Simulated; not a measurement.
# PrCu, r2SCAN: a self-consistent calculation at fixed positions

Program: an electronic-structure code (development build), plane waves with its own PAW datasets. The cell is a known structure type with other elements put in, then strained and with its atoms displaced. It was generated, and needn't be a real material.

## Input

Lengths are in Å, energies in eV and positions fractional. Keys for the starting density, mixing and convergence are left out.

```yaml
crystal:
  lattice:
    - [3.667415, 0.001264, 0.012633]
    - [0.001264, 3.649527, -0.013903]
    - [0.012633, -0.013903, 3.675768]
  atoms:
    - { symbol: Pr, position: [0.563002, 0.533275, 0.480798] }
    - { symbol: Cu, position: [0.025253, 0.034853, 0.978324] }
kpoints:
  mp_grid: { grid: [5, 5, 5], shift: [0.5, 0.0, 0.0] }
magnetization:
  spin_polarized: false
scf:
  occupations: { method: fermi_dirac }
  lower_state_search: standard
hamiltonian:
  pseudopotentials: { kind: paw }
  xc: r2scan
basis:
  ecutwfc: 500
```

## Result

- Free energy: -13578.6618 eV per cell, -6789.3309 eV per atom (its zero depends on the PAW datasets)
- Energy extrapolated to zero smearing: -13578.5119 eV per cell
- Valence electrons: 32
- k-points at the start of the run: 63
- Spin: not polarised

Electrons near each atom are the smooth valence density's integral over a sphere (radii in Å: Pr 1.40, Cu 1.40). The spheres may overlap, only waves up to 11 Å⁻¹ are summed, and the values aren't ionic charges.

| Atom | Electrons |
|---|---|
| Pr 1 | 10.38 |
| Cu 2 | 18.40 |

Long-wave Fourier components of the smooth valence density, as the integral over the cell of the density times exp(-iG·r), in electrons:

| h k l | d, Å | Re | Im |
|---|---|---|---|
| 0 0 1 | 3.676 | 8.66 | 1.30 |
| 1 0 0 | 3.667 | 9.10 | 0.25 |
| 0 1 0 | 3.649 | 8.54 | -1.97 |
| 1 0 1 | 2.605 | 17.8 | -1.51 |
| 0 1 -1 | 2.600 | 16.9 | -6.15 |
| 1 1 0 | 2.588 | 16.2 | -7.47 |
| 1 0 -1 | 2.587 | 16.7 | -6.09 |
| 1 -1 0 | 2.586 | 17.8 | 0.01 |
| 0 1 1 | 2.580 | 17.8 | -1.50 |
| 1 -1 1 | 2.125 | 8.60 | 2.52 |
| 1 1 -1 | 2.116 | 8.05 | -3.82 |
| 1 1 1 | 2.115 | 8.82 | -1.43 |
| 1 -1 -1 | 2.105 | 8.92 | 0.00 |
| 0 0 2 | 1.838 | 11.9 | 3.28 |

This state isn't known to be the ground state. Spin polarisation was switched off, and a magnetic state may lie much lower.
